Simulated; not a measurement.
# PSiC4OH7, r2SCAN: a self-consistent calculation at fixed positions

Program: an electronic-structure code (development build), plane waves with its own PAW datasets. The system is an isolated atom, molecule or cluster in a periodic box.

## Input

Lengths are in Å, energies in eV and positions fractional. Keys for the starting density, mixing and convergence are left out.

```yaml
crystal:
  lattice:
    - [13.619424, 0.0, 0.0]
    - [0.0, 13.852656, 0.0]
    - [0.0, 0.0, 13.329042]
  atoms:
    - { symbol: P, position: [0.649607238, 0.41748764, 0.458589276] }
    - { symbol: Si, position: [0.490564548, 0.408309426, 0.435666137] }
    - { symbol: C, position: [0.431120045, 0.503182337, 0.415784989] }
    - { symbol: C, position: [0.477177114, 0.60164334, 0.406896313] }
    - { symbol: C, position: [0.495905384, 0.63998697, 0.511960572] }
    - { symbol: C, position: [0.523893113, 0.668580222, 0.601111434] }
    - { symbol: O, position: [0.32513307, 0.496066974, 0.402501065] }
    - { symbol: H, position: [0.680561985, 0.460308155, 0.363738249] }
    - { symbol: H, position: [0.653963338, 0.502029967, 0.51961298] }
    - { symbol: H, position: [0.448382839, 0.314059747, 0.442099037] }
    - { symbol: H, position: [0.547586619, 0.599271859, 0.374841608] }
    - { symbol: H, position: [0.432925085, 0.657354609, 0.375753819] }
    - { symbol: H, position: [0.531149777, 0.685940253, 0.673602827] }
    - { symbol: H, position: [0.319438015, 0.471166471, 0.326397173] }
kpoints:
  mp_grid: { grid: [1, 1, 1], shift: [0.0, 0.0, 0.0] }
magnetization:
  spin_polarized: false
scf:
  occupations: { method: fermi_dirac, width: 0.0732 }
  lower_state_search: "off"
hamiltonian:
  pseudopotentials: { kind: paw }
  xc: r2scan
basis:
  ecutwfc: 500
```

## Result

- Free energy: -3078.0690 eV per cell, -219.8621 eV per atom (its zero depends on the PAW datasets)
- Energy extrapolated to zero smearing: -3078.0690 eV per cell
- Valence electrons: 38
- k-points at the start of the run: 1
- Spin: not polarised

Electrons near each atom are the smooth valence density's integral over a sphere (radii in Å: P 1.39, Si 1.40, C 1.06, O 0.95, H 0.66). The spheres may overlap, only waves up to 11 Å⁻¹ are summed, and the values aren't ionic charges.

| Atom | Electrons |
|---|---|
| P 1 | 4.95 |
| Si 2 | 4.52 |
| C 3 | 4.57 |
| C 4 | 4.73 |
| C 5 | 4.25 |
| C 6 | 4.32 |
| O 7 | 5.83 |
| H 8 | 0.70 |
| H 9 | 0.72 |
| H 10 | 0.75 |
| H 11 | 0.93 |
| H 12 | 0.90 |
| H 13 | 0.95 |
| H 14 | 0.82 |

Long-wave Fourier components of the smooth valence density, as its integral over the cell times exp(-iG·r), in electrons:

| h k l | d, Å | Re | Im |
|---|---|---|---|
| 0 1 0 | 13.853 | -29.6 | 5.25 |
| 1 0 0 | 13.619 | -29.4 | -2.79 |
| 0 0 1 | 13.329 | -31.5 | -9.77 |
| 1 1 0 | 9.712 | 23.2 | -3.05 |
| 1 -1 0 | 9.712 | 20.5 | 9.64 |
| 0 1 1 | 9.605 | 21.7 | 5.97 |
| 0 1 -1 | 9.605 | 27.3 | -13.7 |
| 1 0 1 | 9.526 | 20.4 | 7.87 |
| 1 0 -1 | 9.526 | 28.4 | -4.38 |
| 1 1 1 | 7.849 | -13.6 | -4.69 |
| 1 1 -1 | 7.849 | -25.4 | 10.0 |
| 1 -1 1 | 7.849 | -15.5 | -12.4 |
| 1 -1 -1 | 7.849 | -18.3 | -1.65 |
| 0 2 0 | 6.926 | 12.3 | -4.51 |

This state isn't known to be the ground state.
